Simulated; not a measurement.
# RbO2Yb, r2SCAN +U: a self-consistent calculation at fixed positions

Program: an electronic-structure code (development build), plane waves with its own PAW datasets. The cell is strained, with displaced atoms. It was generated, and needn't be a real material.

## Input

Lengths are in Å, energies in eV and positions fractional. Keys for the starting density, mixing and convergence are left out.

```yaml
crystal:
  lattice:
    - [1.700212, 2.978383, 0.074441]
    - [-1.764482, 3.015489, -0.015438]
    - [0.190463, -1.933889, 6.560094]
  atoms:
    - { symbol: Rb, position: [0.005366, 0.995864, 0.008569] }
    - { symbol: O, position: [0.187731, 0.239525, 0.664527] }
    - { symbol: O, position: [0.769131, 0.774929, 0.331244] }
    - { symbol: Yb, position: [0.488734, 0.467, 0.484289] }
kpoints:
  mp_grid: { grid: [6, 6, 3], shift: [0.0, 0.0, 0.5] }
magnetization:
  spin_polarized: true
scf:
  occupations: { method: cold, width: 0.0232 }
hamiltonian:
  pseudopotentials: { kind: paw }
  xc: r2scan
  hubbard:
    projectors: all-electron-ortho-atomic
    sites: [{ species: Yb, l: f, u_eff: 4.3 }]
basis:
  ecutwfc: 500
```

## Result

- Free energy: -18226.2677 eV per cell, -4556.5669 eV per atom (its zero depends on the PAW datasets)
- Energy extrapolated to zero smearing: -18226.2677 eV per cell
- Valence electrons: 45
- k-points at the start of the run: 56
- Spin: collinear
- Total spin moment of the cell: about 1.0 μB

Electrons near each atom are the smooth valence density's integral over a sphere (radii in Å: Rb 1.40, O 0.95, Yb 1.40). The spheres may overlap, only waves up to 11 Å⁻¹ are summed, and the values aren't ionic charges. The spin moments are the program's own, from other spheres that don't overlap.

| Atom | Electrons | Spin moment, μB |
|---|---|---|
| Rb 1 | 7.51 | 0.00 |
| O 2 | 5.68 | 0.01 |
| O 3 | 5.74 | 0.01 |
| Yb 4 | 22.08 | 0.97 |

Eigenvalues of the Hubbard occupation matrices (spin up; spin down):

- Yb 4 4f: 1.00 1.00 1.00 1.00 1.00 1.00 1.00; 0.04 1.00 1.00 1.00 1.00 1.00 1.00

Long-wave Fourier components of the smooth valence density, as the integral over the cell of the density times exp(-iG·r), in electrons:

| h k l | d, Å | Re | Im |
|---|---|---|---|
| 0 0 1 | 6.572 | -20.0 | -2.55 |
| 0 0 2 | 3.286 | 16.4 | 2.74 |
| 0 1 0 | 2.975 | -10.7 | -3.25 |
| 1 0 0 | 2.959 | -9.67 | -0.95 |
| 1 1 -1 | 2.953 | -10.3 | -2.58 |
| 0 1 -1 | 2.922 | 11.6 | 2.55 |
| 1 1 0 | 2.883 | 10.9 | 3.58 |
| 1 0 -1 | 2.800 | 11.0 | -1.39 |
| 1 0 1 | 2.607 | 23.9 | 3.09 |
| 0 1 1 | 2.539 | 23.7 | 4.08 |
| 1 1 -2 | 2.537 | 24.1 | 1.89 |
| 0 1 -2 | 2.442 | -4.99 | -0.19 |
| 1 1 1 | 2.409 | -4.23 | -4.73 |
| 1 0 -2 | 2.312 | -5.62 | 2.47 |

This state isn't known to be the ground state.
